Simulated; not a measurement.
# S3Mg3Be2, PBE: a self-consistent calculation at fixed positions

Program: an electronic-structure code (development build), plane waves with its own PAW datasets. The cell is a stack of two films. It was generated, and needn't be a real material.

## Input

Lengths are in Å, energies in eV and positions fractional. Keys for the starting density, mixing and convergence are left out.

```yaml
crystal:
  lattice:
    - [3.640311, -0.014176, -0.003318]
    - [0.014964, -3.837805, -0.002739]
    - [-0.008488, 0.006639, 9.265077]
  atoms:
    - { symbol: S, position: [0.624374, 0.740906, 0.147518] }
    - { symbol: S, position: [0.127388, 0.224472, 0.453144] }
    - { symbol: S, position: [0.530919, 0.702152, 0.658446] }
    - { symbol: Mg, position: [0.150354, 0.153187, 0.160988] }
    - { symbol: Mg, position: [0.553044, 0.723434, 0.403658] }
    - { symbol: Mg, position: [0.938456, 0.199155, 0.645086] }
    - { symbol: Be, position: [0.86476, 0.04968, 0.894733] }
    - { symbol: Be, position: [0.449306, 0.769566, 0.934608] }
kpoints:
  mp_grid: { grid: [5, 5, 2], shift: [0.0, 0.5, 0.0] }
magnetization:
  spin_polarized: false
scf:
  occupations: { method: fermi_dirac }
  lower_state_search: "off"
hamiltonian:
  pseudopotentials: { kind: paw }
  xc: pbe
total_charge: 1
basis:
  ecutwfc: 420
```

## Result

- Free energy: -8670.9000 eV per cell, -1083.8625 eV per atom (its zero depends on the PAW datasets)
- Energy extrapolated to zero smearing: -8670.8702 eV per cell
- Valence electrons: 51
- k-points at the start of the run: 26
- Spin: not polarised

Electrons near each atom are the smooth valence density's integral over a sphere (radii in Å: S 1.32, Mg 1.40, Be 1.31). The spheres may overlap, only waves up to 11 Å⁻¹ are summed, and the values aren't ionic charges.

| Atom | Electrons |
|---|---|
| S 1 | 5.48 |
| S 2 | 5.61 |
| S 3 | 5.36 |
| Mg 4 | 8.95 |
| Mg 5 | 9.13 |
| Mg 6 | 9.71 |
| Be 7 | 1.56 |
| Be 8 | 1.77 |

Long-wave Fourier components of the smooth valence density, as its integral over the cell times exp(-iG·r), in electrons:

| h k l | d, Å | Re | Im |
|---|---|---|---|
| 0 0 1 | 9.265 | -10.6 | -5.49 |
| 0 0 2 | 4.633 | -0.96 | -11.4 |
| 0 1 0 | 3.838 | 6.01 | -1.97 |
| 1 0 0 | 3.640 | 0.62 | 0.13 |
| 0 1 -1 | 3.547 | -0.95 | 0.46 |
| 0 1 1 | 3.544 | 6.08 | -2.43 |
| 1 0 -1 | 3.390 | 7.36 | -7.81 |
| 1 0 1 | 3.386 | -3.85 | 0.79 |
| 0 0 3 | 3.088 | -0.48 | -6.43 |
| 0 1 -2 | 2.957 | 10.3 | 8.15 |
| 0 1 2 | 2.953 | -13.8 | -2.32 |
| 1 0 -2 | 2.865 | -1.23 | 11.6 |
| 1 0 2 | 2.860 | -4.59 | -10.8 |
| 1 1 0 | 2.651 | -1.24 | -23.5 |

This state isn't known to be the ground state.
